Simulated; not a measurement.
# Sb4Pd2Ag2, r2SCAN: a self-consistent calculation at fixed positions

Program: an electronic-structure code (development build), plane waves with its own PAW datasets. The cell is a known structure type with other elements put in, then strained and with its atoms displaced. It was generated, and needn't be a real material.

## Input

Lengths are in Å, energies in eV and positions fractional. Keys for the starting density, mixing and convergence are left out.

```yaml
crystal:
  lattice:
    - [4.145104, 0.027529, -0.013803]
    - [0.027529, 4.246517, 0.008442]
    - [-0.030166, 0.01845, 9.139533]
  atoms:
    - { symbol: Sb, position: [0.75166, 0.259038, 0.501076] }
    - { symbol: Sb, position: [0.252479, 0.784451, 0.484734] }
    - { symbol: Pd, position: [0.83419, 0.227774, 0.012129] }
    - { symbol: Pd, position: [0.26271, 0.743936, 0.99056] }
    - { symbol: Ag, position: [0.271444, 0.261738, 0.243651] }
    - { symbol: Ag, position: [0.73144, 0.735542, 0.747854] }
    - { symbol: Sb, position: [0.269546, 0.249418, 0.661547] }
    - { symbol: Sb, position: [0.742737, 0.730417, 0.355044] }
kpoints:
  mp_grid: { grid: [4, 4, 2], shift: [0.0, 0.0, 0.0] }
magnetization:
  spin_polarized: false
scf:
  occupations: { method: fermi_dirac }
  lower_state_search: "off"
hamiltonian:
  pseudopotentials: { kind: paw }
  xc: r2scan
basis:
  ecutwfc: 500
```

## Result

- Free energy: -55161.9184 eV per cell, -6895.2398 eV per atom (its zero depends on the PAW datasets)
- Energy extrapolated to zero smearing: -55161.8523 eV per cell
- Valence electrons: 134
- k-points at the start of the run: 20
- Spin: not polarised

Electrons near each atom are the smooth valence density's integral over a sphere (radii in Å: Sb 1.40, Pd 1.40, Ag 1.40). The spheres may overlap, only waves up to 11 Å⁻¹ are summed, and the values aren't ionic charges.

| Atom | Electrons |
|---|---|
| Sb 1 | 13.90 |
| Sb 2 | 13.91 |
| Pd 3 | 17.05 |
| Pd 4 | 17.04 |
| Ag 5 | 18.08 |
| Ag 6 | 18.07 |
| Sb 7 | 13.55 |
| Sb 8 | 13.89 |

Long-wave Fourier components of the smooth valence density, as its integral over the cell times exp(-iG·r), in electrons:

| h k l | d, Å | Re | Im |
|---|---|---|---|
| 0 0 1 | 9.139 | -9.06 | -0.70 |
| 0 0 2 | 4.570 | 12.9 | 0.70 |
| 0 1 0 | 4.246 | -0.63 | -0.21 |
| 1 0 0 | 4.145 | 0.34 | -1.78 |
| 0 1 1 | 3.857 | -12.2 | -0.81 |
| 0 1 -1 | 3.845 | 13.2 | -1.62 |
| 1 0 -1 | 3.784 | 17.8 | -2.55 |
| 1 0 1 | 3.765 | -4.30 | -4.61 |
| 0 1 2 | 3.117 | -17.7 | 0.65 |
| 0 1 -2 | 3.104 | 27.6 | 2.49 |
| 1 0 -2 | 3.080 | 21.4 | 0.48 |
| 1 0 2 | 3.060 | -3.80 | -0.09 |
| 0 0 3 | 3.046 | 21.7 | -5.75 |
| 1 1 0 | 2.986 | -2.36 | -7.98 |

This state isn't known to be the ground state.
